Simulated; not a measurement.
# O6Li2I2Co3S2Sn2, PBE: a self-consistent calculation at fixed positions

Program: an electronic-structure code (development build), plane waves with its own PAW datasets. The cell is a stack of two films. It was generated, and needn't be a real material.

## Input

Lengths are in Å, energies in eV and positions fractional. Keys for the starting density, mixing and convergence are left out.

```yaml
crystal:
  lattice:
    - [5.134031, -0.131584, -0.025778]
    - [2.680984, -4.717616, -0.001511]
    - [-0.049034, -0.024987, 9.958787]
  atoms:
    - { symbol: O, position: [0.305312, 0.121573, 0.190888] }
    - { symbol: O, position: [0.558687, 0.781856, 0.452181] }
    - { symbol: O, position: [0.454558, 0.531551, 0.19552] }
    - { symbol: O, position: [0.115701, 0.626606, 0.447969] }
    - { symbol: O, position: [0.878088, 0.967069, 0.197183] }
    - { symbol: O, position: [0.96705, 0.217978, 0.450974] }
    - { symbol: Li, position: [0.211668, 0.878129, 0.062169] }
    - { symbol: Li, position: [0.218295, 0.872751, 0.321598] }
    - { symbol: I, position: [0.878071, 0.549493, 0.363507] }
    - { symbol: I, position: [0.547564, 0.214655, 0.10456] }
    - { symbol: Co, position: [0.113787, 0.056187, 0.600629] }
    - { symbol: Co, position: [0.273138, 0.239271, 0.80836] }
    - { symbol: Co, position: [0.616952, 0.069421, 0.59907] }
    - { symbol: S, position: [0.490059, 0.821176, 0.720323] }
    - { symbol: S, position: [0.056838, 0.652105, 0.898318] }
    - { symbol: Sn, position: [0.774915, 0.234918, 0.807888] }
    - { symbol: Sn, position: [0.115956, 0.565589, 0.599953] }
kpoints:
  mp_grid: { grid: [4, 4, 2], shift: [0.0, 0.0, 0.0] }
magnetization:
  spin_polarized: false
scf:
  occupations: { method: fermi_dirac }
  lower_state_search: "off"
hamiltonian:
  pseudopotentials: { kind: paw }
  xc: pbe
basis:
  ecutwfc: 420
```

## Result

- Free energy: -48052.8829 eV per cell, -2826.6402 eV per atom (its zero depends on the PAW datasets)
- Energy extrapolated to zero smearing: -48052.7322 eV per cell
- Valence electrons: 167
- k-points at the start of the run: 20
- Spin: not polarised

Electrons near each atom are the smooth valence density's integral over a sphere (radii in Å: O 0.95, Li 1.40, I 1.40, Co 1.39, S 1.32, Sn 1.40). The spheres may overlap, only waves up to 11 Å⁻¹ are summed, and the values aren't ionic charges.

| Atom | Electrons |
|---|---|
| O 1 | 5.80 |
| O 2 | 5.86 |
| O 3 | 5.81 |
| O 4 | 6.40 |
| O 5 | 5.83 |
| O 6 | 5.91 |
| Li 7 | 3.15 |
| Li 8 | 3.59 |
| I 9 | 16.77 |
| I 10 | 16.36 |
| Co 11 | 17.91 |
| Co 12 | 17.25 |
| Co 13 | 17.00 |
| S 14 | 5.76 |
| S 15 | 5.41 |
| Sn 16 | 12.37 |
| Sn 17 | 13.91 |

Long-wave Fourier components of the smooth valence density, as its integral over the cell times exp(-iG·r), in electrons:

| h k l | d, Å | Re | Im |
|---|---|---|---|
| 0 0 1 | 9.958 | -30.3 | 16.4 |
| 0 0 2 | 4.979 | -7.46 | -19.7 |
| 0 1 0 | 4.647 | 14.9 | -28.6 |
| 1 1 0 | 4.589 | -14.0 | 14.4 |
| 1 0 0 | 4.398 | 6.49 | -7.76 |
| 0 1 1 | 4.220 | 17.0 | -2.03 |
| 0 1 -1 | 4.203 | -21.1 | -31.1 |
| 1 1 -1 | 4.178 | 13.0 | 18.3 |
| 1 1 1 | 4.158 | 9.24 | 7.89 |
| 1 0 -1 | 4.040 | -34.0 | -5.60 |
| 1 0 1 | 4.007 | -10.2 | 2.15 |
| 0 1 2 | 3.406 | -9.20 | -19.2 |
| 0 1 -2 | 3.388 | 10.1 | 45.6 |
| 1 1 -2 | 3.385 | -20.8 | 18.1 |

This state isn't known to be the ground state.
